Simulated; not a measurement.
# V2F6, PBE +U: a self-consistent calculation at fixed positions

Program: an electronic-structure code (development build), plane waves with its own PAW datasets. The cell is a slab in vacuum. It was generated, and needn't be a real material.

## Input

Lengths are in Å, energies in eV and positions fractional. Keys for the starting density, mixing and convergence are left out.

```yaml
crystal:
  lattice:
    - [5.085139, 0.0, 0.0]
    - [2.486573, -4.345494, 0.0]
    - [0.0, 0.0, 20.18632132]
  atoms:
    - { symbol: V, position: [0.966966, 0.951831, 0.42107722], spin: 2.0 }
    - { symbol: V, position: [0.31068, 0.292668, 0.52788639], spin: -2.0 }
    - { symbol: F, position: [0.396796, 0.953724, 0.57892278] }
    - { symbol: F, position: [0.985392, 0.575155, 0.57587278] }
    - { symbol: F, position: [0.59106, 0.353865, 0.57235265] }
    - { symbol: F, position: [0.25366, 0.617201, 0.46804142] }
    - { symbol: F, position: [0.641418, 0.009122, 0.47067882] }
    - { symbol: F, position: [0.03134, 0.228886, 0.47021661] }
kpoints:
  mp_grid: { grid: [4, 4, 1], shift: [0.0, 0.0, 0.0] }
magnetization:
  spin_polarized: true
scf:
  occupations: { method: fermi_dirac, width: 0.0547 }
hamiltonian:
  pseudopotentials: { kind: paw }
  xc: pbe
  hubbard:
    projectors: all-electron-ortho-atomic
    sites: [{ species: V, l: d, u_eff: 6.24 }]
efield:
  axis: 3
  dipole_correction: true
  amplitude: -0.036
basis:
  ecutwfc: 420
```

## Result

- Free energy: -10669.2749 eV per cell, -1333.6594 eV per atom (its zero depends on the PAW datasets)
- Energy extrapolated to zero smearing: -10669.2713 eV per cell
- Valence electrons: 68
- k-points at the start of the run: 10
- Spin: collinear
- Total spin moment of the cell: about 2.0 μB

Electrons near each atom are the smooth valence density's integral over a sphere (radii in Å: V 1.40, F 0.96). The spheres may overlap, only waves up to 11 Å⁻¹ are summed, and the values aren't ionic charges. The spin moments are the program's own, from other spheres that don't overlap.

| Atom | Electrons | Spin moment, μB |
|---|---|---|
| V 1 | 12.74 | 1.96 |
| V 2 | 13.25 | -0.83 |
| F 3 | 6.64 | 0.04 |
| F 4 | 6.65 | 0.04 |
| F 5 | 6.65 | 0.02 |
| F 6 | 6.81 | 0.00 |
| F 7 | 6.81 | 0.00 |
| F 8 | 6.79 | 0.00 |

Long-wave Fourier components of the smooth valence density, as its integral over the cell times exp(-iG·r), in electrons:

| h k l | d, Å | Re | Im |
|---|---|---|---|
| 0 0 1 | 20.186 | -63.0 | 2.01 |
| 0 0 2 | 10.093 | 49.3 | -3.34 |
| 0 0 3 | 6.729 | -30.7 | 3.36 |
| 0 0 4 | 5.047 | 11.5 | -1.77 |
| 1 0 0 | 4.414 | 4.24 | -9.54 |
| 1 1 0 | 4.364 | -2.39 | 13.6 |
| 0 1 0 | 4.346 | 6.07 | -9.19 |
| 1 0 1 | 4.312 | -1.47 | 1.92 |
| 1 0 -1 | 4.312 | -5.46 | 17.0 |
| 1 1 1 | 4.266 | 5.22 | -20.3 |
| 1 1 -1 | 4.266 | 0.45 | -5.48 |
| 0 1 1 | 4.248 | -2.49 | 2.60 |
| 0 1 -1 | 4.248 | -7.82 | 16.0 |
| 1 0 2 | 4.044 | -2.12 | 4.01 |

This state isn't known to be the ground state.
